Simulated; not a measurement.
# Ni2O5Br2Sr3Co, PBE: a self-consistent calculation at fixed positions

Program: an electronic-structure code (development build), plane waves with its own PAW datasets. The cell is a crystal's, with a point defect. It was generated, and needn't be a real material.

## Input

Lengths are in Å, energies in eV and positions fractional. Keys for the starting density, mixing and convergence are left out.

```yaml
crystal:
  lattice:
    - [-0.089129, 4.139614, -0.015638]
    - [4.202294, -0.089129, -0.016577]
    - [2.10902, 2.07471, -12.431332]
  atoms:
    - { symbol: Ni, position: [0.901216, 0.947147, 0.155901] }
    - { symbol: Ni, position: [0.085438, 0.094595, 0.844663] }
    - { symbol: O, position: [0.00753, 0.988397, 0.002962] }
    - { symbol: O, position: [0.400277, 0.910918, 0.174867] }
    - { symbol: O, position: [0.901682, 0.418851, 0.178956] }
    - { symbol: O, position: [0.575133, 0.092812, 0.828122] }
    - { symbol: O, position: [0.097556, 0.585977, 0.822303] }
    - { symbol: Br, position: [0.796863, 0.798898, 0.410956] }
    - { symbol: Br, position: [0.201731, 0.210533, 0.589745] }
    - { symbol: Sr, position: [0.509444, 0.498263, 6.1e-05] }
    - { symbol: Sr, position: [0.330961, 0.351516, 0.307222] }
    - { symbol: Sr, position: [0.646953, 0.649723, 0.693002] }
    - { symbol: Co, position: [0.230911, 0.764305, 0.496997] }
kpoints:
  mp_grid: { grid: [5, 4, 2], shift: [0.0, 0.5, 0.5] }
magnetization:
  spin_polarized: false
scf:
  occupations: { method: fermi_dirac }
  lower_state_search: "off"
hamiltonian:
  pseudopotentials: { kind: paw }
  xc: pbe
basis:
  ecutwfc: 420
```

## Result

- Free energy: -35846.4054 eV per cell, -2757.4158 eV per atom (its zero depends on the PAW datasets)
- Energy extrapolated to zero smearing: -35846.2290 eV per cell
- Valence electrons: 127
- k-points at the start of the run: 20
- Spin: not polarised

Electrons near each atom are the smooth valence density's integral over a sphere (radii in Å: Ni 1.38, O 0.95, Br 1.40, Sr 1.40, Co 1.39). The spheres may overlap, only waves up to 11 Å⁻¹ are summed, and the values aren't ionic charges.

| Atom | Electrons |
|---|---|
| Ni 1 | 17.61 |
| Ni 2 | 17.57 |
| O 3 | 5.55 |
| O 4 | 5.53 |
| O 5 | 5.53 |
| O 6 | 5.54 |
| O 7 | 5.53 |
| Br 8 | 6.30 |
| Br 9 | 6.24 |
| Sr 10 | 7.90 |
| Sr 11 | 8.07 |
| Sr 12 | 8.07 |
| Co 13 | 16.92 |

Long-wave Fourier components of the smooth valence density, as its integral over the cell times exp(-iG·r), in electrons:

| h k l | d, Å | Re | Im |
|---|---|---|---|
| 0 0 1 | 12.415 | 11.3 | -0.51 |
| 0 0 2 | 6.207 | -3.90 | 0.60 |
| 0 1 1 | 4.146 | 20.0 | -17.7 |
| 0 0 3 | 4.138 | -41.2 | -0.57 |
| 0 1 0 | 4.135 | 21.8 | 11.1 |
| 1 0 1 | 4.086 | 19.8 | 14.2 |
| 1 0 0 | 4.075 | 21.3 | -14.2 |
| 0 1 2 | 3.758 | 8.92 | 13.9 |
| 0 1 -1 | 3.732 | 6.75 | -13.8 |
| 1 0 2 | 3.712 | 12.6 | -12.8 |
| 1 0 -1 | 3.688 | 2.72 | 14.8 |
| 0 1 3 | 3.220 | -16.8 | -10.2 |
| 0 1 -2 | 3.193 | -13.7 | 15.8 |
| 1 0 3 | 3.191 | -16.8 | 12.4 |

This state isn't known to be the ground state.
